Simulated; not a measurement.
# CaAuPdSi2, a composed functional: a self-consistent calculation at fixed positions

Program: an electronic-structure code (development build), plane waves with its own PAW datasets. The cell is a crystal's, with a point defect. It was generated, and needn't be a real material.

## Input

Lengths are in Å, energies in eV and positions fractional. Keys for the starting density, mixing and convergence are left out.

```yaml
crystal:
  lattice:
    - [-0.000724, 4.210555, -0.003865]
    - [4.199585, -0.000724, -0.000981]
    - [2.100569, 2.109398, -4.88314]
  atoms:
    - { symbol: Ca, position: [0.027276, 0.041488, 0.965139] }
    - { symbol: Au, position: [0.809325, 0.230688, 0.487918] }
    - { symbol: Pd, position: [0.29675, 0.775451, 0.473208] }
    - { symbol: Si, position: [0.308269, 0.347425, 0.296732] }
    - { symbol: Si, position: [0.656125, 0.707408, 0.701666] }
kpoints:
  mp_grid: { grid: [5, 5, 4], shift: [0.0, 0.5, 0.5] }
magnetization:
  spin_polarized: false
scf:
  occupations: { method: cold, width: 0.069 }
  lower_state_search: "off"
hamiltonian:
  pseudopotentials: { kind: paw }
  xc: { exchange: r2scan, correlation: pbesol }
basis:
  ecutwfc: 500
```

## Result

- Free energy: -23277.7824 eV per cell, -4655.5565 eV per atom (its zero depends on the PAW datasets)
- Energy extrapolated to zero smearing: -23277.7823 eV per cell
- Valence electrons: 55
- k-points at the start of the run: 50
- Spin: not polarised

Electrons near each atom are the smooth valence density's integral over a sphere (radii in Å: Ca 1.40, Au 1.40, Pd 1.40, Si 1.40). The spheres may overlap, only waves up to 11 Å⁻¹ are summed, and the values aren't ionic charges.

| Atom | Electrons |
|---|---|
| Ca 1 | 8.45 |
| Au 2 | 18.71 |
| Pd 3 | 17.85 |
| Si 4 | 4.85 |
| Si 5 | 4.28 |

Long-wave Fourier components of the smooth valence density, as its integral over the cell times exp(-iG·r), in electrons:

| h k l | d, Å | Re | Im |
|---|---|---|---|
| 0 0 1 | 4.881 | -24.4 | -2.06 |
| 1 0 1 | 3.869 | 1.62 | 0.27 |
| 1 0 0 | 3.864 | 6.01 | -1.46 |
| 0 1 1 | 3.858 | 1.32 | 0.16 |
| 0 1 0 | 3.857 | 8.81 | -1.80 |
| 1 -1 0 | 2.974 | -14.2 | 8.28 |
| 1 1 1 | 2.973 | -15.2 | 4.08 |
| 1 0 2 | 2.577 | 8.40 | 1.05 |
| 0 1 2 | 2.573 | 6.78 | 1.01 |
| 1 0 -1 | 2.572 | 5.81 | -1.60 |
| 0 1 -1 | 2.571 | 1.74 | -2.06 |
| 1 1 2 | 2.541 | 24.7 | -2.17 |
| 1 -1 1 | 2.541 | 23.2 | -2.46 |
| 1 -1 -1 | 2.538 | 22.3 | -9.14 |

This state isn't known to be the ground state.
